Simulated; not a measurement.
# Cu3SbSe4, r2SCAN +U: a self-consistent calculation at fixed positions

Program: an electronic-structure code (development build), plane waves with its own PAW datasets. The cell is a slab in vacuum. It was generated, and needn't be a real material.

## Input

Lengths are in Å, energies in eV and positions fractional. Keys for the starting density, mixing and convergence are left out.

```yaml
crystal:
  lattice:
    - [6.766973, 0.0, 0.0]
    - [-2.337429, -6.521063, 0.0]
    - [0.0, 0.0, 19.38943641]
  atoms:
    - { symbol: Cu, position: [0.642551, 0.597685, 0.46051214], spin: 1.0 }
    - { symbol: Sb, position: [0.096607, 0.115013, 0.4543354] }
    - { symbol: Se, position: [0.739311, 0.012436, 0.45487811] }
    - { symbol: Se, position: [0.748198, 0.451809, 0.54439856] }
    - { symbol: Se, position: [0.249204, 0.508124, 0.43838304] }
    - { symbol: Se, position: [0.253739, 0.987885, 0.55615253] }
    - { symbol: Cu, position: [0.125996, 0.641166, 0.56161696], spin: 1.0 }
    - { symbol: Cu, position: [0.605208, 0.095486, 0.55136394], spin: 1.0 }
kpoints:
  mp_grid: { grid: [3, 3, 1], shift: [0.5, 0.0, 0.0] }
magnetization:
  spin_polarized: true
scf:
  occupations: { method: fermi_dirac }
hamiltonian:
  pseudopotentials: { kind: paw }
  xc: r2scan
  hubbard:
    projectors: atomic
    sites: [{ species: Cu, l: d, u: 6.36, j: 0.66 }]
efield:
  axis: 3
  dipole_correction: true
  amplitude: 0.086
basis:
  ecutwfc: 500
```

## Result

- Free energy: -48301.8481 eV per cell, -6037.7310 eV per atom (its zero depends on the PAW datasets)
- Energy extrapolated to zero smearing: -48301.7720 eV per cell
- Valence electrons: 136
- k-points at the start of the run: 5
- Spin: collinear, with every site's spin moment under 0.01 μB

Electrons near each atom are the smooth valence density's integral over a sphere (radii in Å: Cu 1.40, Sb 1.40, Se 1.40). The spheres may overlap, only waves up to 11 Å⁻¹ are summed, and the values aren't ionic charges.

| Atom | Electrons |
|---|---|
| Cu 1 | 18.50 |
| Sb 2 | 13.19 |
| Se 3 | 15.24 |
| Se 4 | 15.15 |
| Se 5 | 14.90 |
| Se 6 | 15.18 |
| Cu 7 | 18.38 |
| Cu 8 | 18.77 |

Long-wave Fourier components of the smooth valence density, as its integral over the cell times exp(-iG·r), in electrons:

| h k l | d, Å | Re | Im |
|---|---|---|---|
| 0 0 1 | 19.389 | -128 | 3.69 |
| 0 0 2 | 9.695 | 104 | -6.66 |
| 0 1 0 | 6.521 | -0.94 | 1.73 |
| 0 0 3 | 6.463 | -71.0 | 8.27 |
| 1 0 0 | 6.370 | -3.40 | 4.76 |
| 0 1 1 | 6.181 | -0.40 | 2.40 |
| 0 1 -1 | 6.181 | 1.86 | -5.27 |
| 1 0 1 | 6.052 | 5.84 | -5.75 |
| 1 0 -1 | 6.052 | 1.54 | -5.95 |
| 1 -1 0 | 5.598 | -13.9 | -3.69 |
| 0 1 2 | 5.411 | 1.57 | -6.32 |
| 0 1 -2 | 5.411 | -1.91 | 7.56 |
| 1 -1 1 | 5.378 | 29.6 | -16.4 |
| 1 -1 -1 | 5.378 | -4.90 | 23.8 |

This state isn't known to be the ground state.
